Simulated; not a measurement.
# P8Co2Ba2, PBE: a self-consistent calculation at fixed positions

Program: an electronic-structure code (development build), plane waves with its own PAW datasets. The cell is disordered. It was generated, and needn't be a real material.

## Input

Lengths are in Å, energies in eV and positions fractional. Keys for the starting density, mixing and convergence are left out.

```yaml
crystal:
  lattice:
    - [6.290847, -3.623065, -0.503071]
    - [0.795639, 5.394423, 0.350311]
    - [-0.894304, -0.90484, 6.544618]
  atoms:
    - { symbol: P, position: [0.950823, 0.539636, 0.332905] }
    - { symbol: P, position: [0.134052, 0.323715, 0.787741] }
    - { symbol: Co, position: [0.463375, 0.262871, 0.422051] }
    - { symbol: Co, position: [0.039868, 0.151775, 0.411592] }
    - { symbol: P, position: [0.067651, 0.864961, 0.682713] }
    - { symbol: P, position: [0.398096, 0.655001, 0.663462] }
    - { symbol: P, position: [0.738974, 0.71744, 0.487083] }
    - { symbol: P, position: [0.110581, 0.050818, 0.052743] }
    - { symbol: P, position: [0.967698, 0.582835, 0.934998] }
    - { symbol: P, position: [0.742161, 0.827304, 0.84303] }
    - { symbol: Ba, position: [0.363459, 0.68682, 0.202741] }
    - { symbol: Ba, position: [0.526451, 0.228927, 0.888768] }
kpoints:
  mp_grid: { grid: [3, 4, 3], shift: [0.5, 0.5, 0.0] }
magnetization:
  spin_polarized: false
scf:
  occupations: { method: gaussian, width: 0.0109 }
  lower_state_search: "off"
hamiltonian:
  pseudopotentials: { kind: paw }
  xc: pbe
basis:
  ecutwfc: 420
```

## Result

- Free energy: -28193.2748 eV per cell, -2349.4396 eV per atom (its zero depends on the PAW datasets)
- Energy extrapolated to zero smearing: -28193.2741 eV per cell
- Valence electrons: 94
- k-points at the start of the run: 18
- Spin: not polarised

Electrons near each atom are the smooth valence density's integral over a sphere (radii in Å: P 1.39, Co 1.39, Ba 1.40). The spheres may overlap, only waves up to 11 Å⁻¹ are summed, and the values aren't ionic charges.

| Atom | Electrons |
|---|---|
| P 1 | 4.32 |
| P 2 | 4.70 |
| Co 3 | 16.22 |
| Co 4 | 16.35 |
| P 5 | 4.69 |
| P 6 | 4.45 |
| P 7 | 4.58 |
| P 8 | 4.57 |
| P 9 | 4.66 |
| P 10 | 4.53 |
| Ba 11 | 7.50 |
| Ba 12 | 7.50 |

Long-wave Fourier components of the smooth valence density, as its integral over the cell times exp(-iG·r), in electrons:

| h k l | d, Å | Re | Im |
|---|---|---|---|
| 1 0 0 | 6.671 | 0.78 | -11.7 |
| 0 0 1 | 6.552 | -18.4 | -7.37 |
| 1 0 -1 | 5.106 | 5.44 | 3.90 |
| 1 -1 0 | 5.054 | 17.6 | -5.71 |
| 0 1 0 | 5.023 | 2.45 | -17.6 |
| 1 0 1 | 4.337 | -6.25 | 2.57 |
| 0 1 -1 | 4.298 | 5.05 | 16.3 |
| 1 -1 1 | 4.048 | -13.1 | -1.72 |
| 1 -1 -1 | 3.958 | -16.1 | 3.95 |
| 0 1 1 | 3.734 | -11.8 | 15.1 |
| 2 -1 0 | 3.459 | 11.4 | 15.6 |
| 1 1 0 | 3.428 | 1.71 | 2.26 |
| 2 0 0 | 3.336 | 28.1 | 0.18 |
| 1 1 -1 | 3.294 | 3.23 | 5.96 |

This state isn't known to be the ground state.
